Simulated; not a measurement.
# N2Cs2, PBE: a self-consistent calculation at fixed positions

Program: an electronic-structure code (development build), plane waves with its own PAW datasets. The cell is disordered. It was generated, and needn't be a real material.

## Input

Lengths are in Å, energies in eV and positions fractional. Keys for the starting density, mixing and convergence are left out.

```yaml
crystal:
  lattice:
    - [6.407923, 0.11976, 0.877845]
    - [1.65128, 4.968985, 0.446082]
    - [-0.388524, -0.010498, 5.550345]
  atoms:
    - { symbol: "N", position: [0.627915, 0.789452, 0.389683] }
    - { symbol: "N", position: [0.272829, 0.343812, 0.015118] }
    - { symbol: Cs, position: [0.782116, 0.313945, 0.996281] }
    - { symbol: Cs, position: [0.157882, 0.690452, 0.503743] }
kpoints:
  mp_grid: { grid: [3, 4, 3], shift: [0.0, 0.0, 0.5] }
magnetization:
  spin_polarized: false
scf:
  occupations: { method: gaussian, width: 0.0113 }
  lower_state_search: "off"
hamiltonian:
  pseudopotentials: { kind: paw }
  xc: pbe
basis:
  ecutwfc: 420
```

## Result

- Free energy: -12101.1586 eV per cell, -3025.2896 eV per atom (its zero depends on the PAW datasets)
- Energy extrapolated to zero smearing: -12101.1577 eV per cell
- Valence electrons: 28
- k-points at the start of the run: 19
- Spin: not polarised

Electrons near each atom are the smooth valence density's integral over a sphere (radii in Å: N 1.02, Cs 1.40). The spheres may overlap, only waves up to 11 Å⁻¹ are summed, and the values aren't ionic charges.

| Atom | Electrons |
|---|---|
| N 1 | 4.21 |
| N 2 | 4.23 |
| Cs 3 | 6.67 |
| Cs 4 | 6.67 |

Long-wave Fourier components of the smooth valence density, as its integral over the cell times exp(-iG·r), in electrons:

| h k l | d, Å | Re | Im |
|---|---|---|---|
| 1 0 0 | 6.076 | 0.83 | -0.40 |
| 0 0 1 | 5.547 | 1.09 | -3.15 |
| 0 1 0 | 4.937 | -5.69 | 0.70 |
| 1 1 0 | 4.683 | 0.49 | 2.15 |
| 1 0 1 | 4.199 | 1.49 | 4.45 |
| 1 0 -1 | 4.001 | -1.50 | 0.26 |
| 0 1 1 | 3.765 | -0.90 | -14.8 |
| 1 1 1 | 3.721 | -0.25 | 0.73 |
| 0 1 -1 | 3.615 | -5.09 | -13.3 |
| 1 1 -1 | 3.451 | 1.61 | -3.94 |
| 1 -1 0 | 3.322 | -1.95 | 3.17 |
| 2 1 0 | 3.095 | 11.3 | 3.34 |
| 2 0 0 | 3.038 | -7.35 | -3.97 |
| 1 -1 -1 | 2.851 | -0.36 | 0.91 |

This state isn't known to be the ground state.
